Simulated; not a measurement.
# Ni3La, PBE: a self-consistent calculation at fixed positions

Program: an electronic-structure code (development build), plane waves with its own PAW datasets. The cell is a known structure type with other elements put in, at an estimated volume. It was generated, and needn't be a real material.

## Input

Lengths are in Å, energies in eV and positions fractional. Keys for the starting density, mixing and convergence are left out.

```yaml
crystal:
  lattice:
    - [0.0, 3.527553, 3.527553]
    - [3.527553, 0.0, 3.527553]
    - [3.527553, 3.527553, 0.0]
  atoms:
    - { symbol: Ni, position: [0.5, 0.5, 0.5] }
    - { symbol: La, position: [0.0, 0.0, 0.0] }
    - { symbol: Ni, position: [0.25, 0.25, 0.25] }
    - { symbol: Ni, position: [0.75, 0.75, 0.75] }
kpoints:
  mp_grid: { grid: [5, 5, 5], shift: [0.0, 0.0, 0.0] }
magnetization:
  spin_polarized: false
scf:
  occupations: { method: cold, width: 0.0226 }
  lower_state_search: "off"
hamiltonian:
  pseudopotentials: { kind: paw }
  xc: pbe
basis:
  ecutwfc: 420
```

## Result

- Free energy: -23767.5162 eV per cell, -5941.8791 eV per atom (its zero depends on the PAW datasets)
- Energy extrapolated to zero smearing: -23767.5161 eV per cell
- Valence electrons: 65
- k-points at the start of the run: 10
- Spin: not polarised

Electrons near each atom are the smooth valence density's integral over a sphere (radii in Å: Ni 1.38, La 1.40). The spheres may overlap, only waves up to 11 Å⁻¹ are summed, and the values aren't ionic charges.

| Atom | Electrons |
|---|---|
| Ni 1 | 17.12 |
| La 2 | 8.27 |
| Ni 3 | 17.25 |
| Ni 4 | 17.25 |

Long-wave Fourier components of the smooth valence density, as the integral over the cell of the density times exp(-iG·r), in electrons:

| h k l | d, Å | Re | Im |
|---|---|---|---|
| 0 0 1 | 4.073 | -9.28 | 0.00 |
| 0 1 0 | 4.073 | -9.28 | 0.00 |
| 1 0 0 | 4.073 | -9.28 | 0.00 |
| 1 1 1 | 4.073 | -9.28 | 0.00 |
| 0 1 1 | 3.528 | -9.53 | 0.00 |
| 1 0 1 | 3.528 | -9.53 | 0.00 |
| 1 1 0 | 3.528 | -9.53 | 0.00 |
| 1 2 1 | 2.494 | 39.6 | 0.00 |
| 2 1 1 | 2.494 | 39.6 | 0.00 |
| 0 1 -1 | 2.494 | 39.6 | 0.00 |
| 1 0 -1 | 2.494 | 39.6 | 0.00 |
| 1 1 2 | 2.494 | 39.6 | 0.00 |
| 1 -1 0 | 2.494 | 39.6 | 0.00 |
| 0 1 2 | 2.127 | -9.22 | 0.00 |

This state isn't known to be the ground state. Spin polarisation was switched off, and a magnetic state may lie much lower.
